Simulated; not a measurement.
# Si2Os2Ho, r2SCAN: a self-consistent calculation at fixed positions

Program: an electronic-structure code (development build), plane waves with its own PAW datasets. The cell is strained, with displaced atoms. It was generated, and needn't be a real material.

## Input

Lengths are in Å, energies in eV and positions fractional. Keys for the starting density, mixing and convergence are left out.

```yaml
crystal:
  lattice:
    - [0.022692, 4.005356, -0.014027]
    - [4.026332, 0.022692, -0.004883]
    - [2.030233, 2.03046, -4.778718]
  atoms:
    - { symbol: Si, position: [0.321075, 0.326885, 0.237636] }
    - { symbol: Si, position: [0.61963, 0.657792, 0.740742] }
    - { symbol: Os, position: [0.746629, 0.202541, 0.505032] }
    - { symbol: Os, position: [0.245617, 0.712172, 0.489308] }
    - { symbol: Ho, position: [0.973808, 0.992641, 0.992072] }
kpoints:
  mp_grid: { grid: [5, 5, 4], shift: [0.0, 0.0, 0.0] }
magnetization:
  spin_polarized: false
scf:
  occupations: { method: tetrahedron }
hamiltonian:
  pseudopotentials: { kind: paw }
  xc: r2scan
basis:
  ecutwfc: 500
```

## Result

- Free energy: -35403.0493 eV per cell, -7080.6099 eV per atom (its zero depends on the PAW datasets)
- Valence electrons: 61
- k-points at the start of the run: 51
- Spin: not polarised

Electrons near each atom are the smooth valence density's integral over a sphere (radii in Å: Si 1.40, Os 1.40, Ho 1.40). The spheres may overlap, only waves up to 11 Å⁻¹ are summed, and the values aren't ionic charges.

| Atom | Electrons |
|---|---|
| Si 1 | 4.47 |
| Si 2 | 4.76 |
| Os 3 | 15.55 |
| Os 4 | 15.36 |
| Ho 5 | 19.01 |

Long-wave Fourier components of the smooth valence density, as its integral over the cell times exp(-iG·r), in electrons:

| h k l | d, Å | Re | Im |
|---|---|---|---|
| 0 0 1 | 4.769 | -8.23 | 0.42 |
| 0 1 1 | 3.712 | 12.6 | 1.24 |
| 0 1 0 | 3.706 | 14.3 | 0.80 |
| 1 0 1 | 3.702 | 11.0 | 2.48 |
| 1 0 0 | 3.684 | 13.2 | 2.16 |
| 1 1 1 | 2.856 | -2.24 | -1.42 |
| 1 -1 0 | 2.824 | -1.93 | 6.04 |
| 1 0 2 | 2.499 | 13.5 | 3.39 |
| 0 1 2 | 2.498 | 11.2 | 1.47 |
| 0 1 -1 | 2.492 | 11.5 | -0.36 |
| 1 0 -1 | 2.482 | 13.2 | 1.44 |
| 1 1 2 | 2.457 | 24.9 | 8.30 |
| 1 1 0 | 2.443 | 24.4 | 6.40 |
| 1 -1 1 | 2.433 | 24.9 | -1.32 |

This state isn't known to be the ground state.
